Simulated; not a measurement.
# Li8Cl8O16Pt, LDA: a self-consistent calculation at fixed positions

Program: an electronic-structure code (development build), plane waves with its own PAW datasets. The cell is a crystal's, with a point defect. It was generated, and needn't be a real material.

## Input

Lengths are in Å, energies in eV and positions fractional. Keys for the starting density, mixing and convergence are left out.

```yaml
crystal:
  lattice:
    - [9.849891, 0.002755, 0.001205]
    - [0.001377, 4.924076, -0.000134]
    - [0.001314, -0.000292, 10.743923]
  atoms:
    - { symbol: Li, position: [0.121926, 0.746365, 0.249075] }
    - { symbol: Li, position: [0.625495, 0.741148, 0.254961] }
    - { symbol: Li, position: [0.371697, 0.260579, 0.749823] }
    - { symbol: Li, position: [0.877982, 0.242594, 0.748576] }
    - { symbol: Li, position: [0.373028, 0.25, 0.251051] }
    - { symbol: Li, position: [0.87881, 0.241022, 0.247505] }
    - { symbol: Li, position: [0.12156, 0.753946, 0.749072] }
    - { symbol: Li, position: [0.624478, 0.749377, 0.745856] }
    - { symbol: Cl, position: [0.378507, 0.746717, 0.072276] }
    - { symbol: Cl, position: [0.875116, 0.75107, 0.068616] }
    - { symbol: Cl, position: [0.375279, 0.761445, 0.56795] }
    - { symbol: Cl, position: [0.875929, 0.745714, 0.571142] }
    - { symbol: Cl, position: [0.123667, 0.254171, 0.431441] }
    - { symbol: Cl, position: [0.625527, 0.242302, 0.429672] }
    - { symbol: Cl, position: [0.123716, 0.246183, 0.929154] }
    - { symbol: Cl, position: [0.630042, 0.252138, 0.929415] }
    - { symbol: O, position: [0.278588, 0.557913, 0.155517] }
    - { symbol: O, position: [0.778522, 0.556082, 0.157963] }
    - { symbol: O, position: [0.470281, 0.556735, 0.662188] }
    - { symbol: O, position: [0.966938, 0.549369, 0.657393] }
    - { symbol: O, position: [0.473811, 0.939164, 0.16062] }
    - { symbol: O, position: [0.969481, 0.943918, 0.154665] }
    - { symbol: O, position: [0.279713, 0.944289, 0.661899] }
    - { symbol: O, position: [0.776561, 0.939211, 0.6551] }
    - { symbol: O, position: [0.026741, 0.448437, 0.337954] }
    - { symbol: O, position: [0.528307, 0.446741, 0.341101] }
    - { symbol: O, position: [0.230914, 0.443729, 0.839301] }
    - { symbol: O, position: [0.721582, 0.444404, 0.845466] }
    - { symbol: O, position: [0.219831, 0.058729, 0.341417] }
    - { symbol: O, position: [0.723466, 0.061866, 0.342037] }
    - { symbol: O, position: [0.030175, 0.049825, 0.84195] }
    - { symbol: O, position: [0.530898, 0.060878, 0.840011] }
    - { symbol: Pt, position: [0.625071, 0.821412, 0.015294] }
kpoints:
  mp_grid: { grid: [2, 4, 2], shift: [0.0, 0.0, 0.0] }
magnetization:
  spin_polarized: false
scf:
  occupations: { method: fermi_dirac }
  lower_state_search: "off"
hamiltonian:
  pseudopotentials: { kind: paw }
  xc: lda
basis:
  ecutwfc: 420
```

## Result

- Free energy: -31071.2785 eV per cell, -941.5539 eV per atom (its zero depends on the PAW datasets)
- Energy extrapolated to zero smearing: -31071.2603 eV per cell
- Valence electrons: 194
- k-points at the start of the run: 12
- Spin: not polarised

Electrons near each atom are the smooth valence density's integral over a sphere (radii in Å: Li 1.40, Cl 1.28, O 0.95, Pt 1.40). The spheres may overlap, only waves up to 11 Å⁻¹ are summed, and the values aren't ionic charges.

| Atom | Electrons |
|---|---|
| Li 1 | 3.19 |
| Li 2 | 3.33 |
| Li 3 | 3.39 |
| Li 4 | 3.15 |
| Li 5 | 3.15 |
| Li 6 | 3.24 |
| Li 7 | 3.16 |
| Li 8 | 3.24 |
| Cl 9 | 7.07 |
| Cl 10 | 7.00 |
| Cl 11 | 6.73 |
| Cl 12 | 7.01 |
| Cl 13 | 6.75 |
| Cl 14 | 6.88 |
| Cl 15 | 6.73 |
| Cl 16 | 7.24 |
| O 17 | 5.68 |
| O 18 | 5.64 |
| O 19 | 5.58 |
| O 20 | 5.69 |
| O 21 | 5.68 |
| O 22 | 5.68 |
| O 23 | 5.64 |
| O 24 | 5.66 |
| O 25 | 5.61 |
| O 26 | 5.61 |
| O 27 | 5.56 |
| O 28 | 5.72 |
| O 29 | 5.62 |
| O 30 | 5.68 |
| O 31 | 5.66 |
| O 32 | 5.65 |
| Pt 33 | 17.02 |

Long-wave Fourier components of the smooth valence density, as the integral over the cell of the density times exp(-iG·r), in electrons:

| h k l | d, Å | Re | Im |
|---|---|---|---|
| 0 0 1 | 10.744 | 17.3 | -1.53 |
| 1 0 0 | 9.850 | -12.1 | 12.7 |
| 1 0 1 | 7.261 | -10.0 | 12.4 |
| 1 0 -1 | 7.260 | -12.8 | 10.8 |
| 0 0 2 | 5.372 | -12.7 | -3.12 |
| 2 0 0 | 4.925 | -0.12 | -14.0 |
| 0 1 0 | 4.924 | 6.27 | 13.4 |
| 1 0 2 | 4.717 | -7.36 | 12.5 |
| 1 0 -2 | 4.716 | -11.5 | 9.39 |
| 2 0 1 | 4.477 | -2.04 | -14.7 |
| 2 0 -1 | 4.477 | 1.62 | -13.4 |
| 0 1 -1 | 4.476 | 4.29 | 13.1 |
| 0 1 1 | 4.476 | 7.07 | 12.5 |
| 1 1 0 | 4.405 | -12.9 | -4.78 |

This state isn't known to be the ground state.
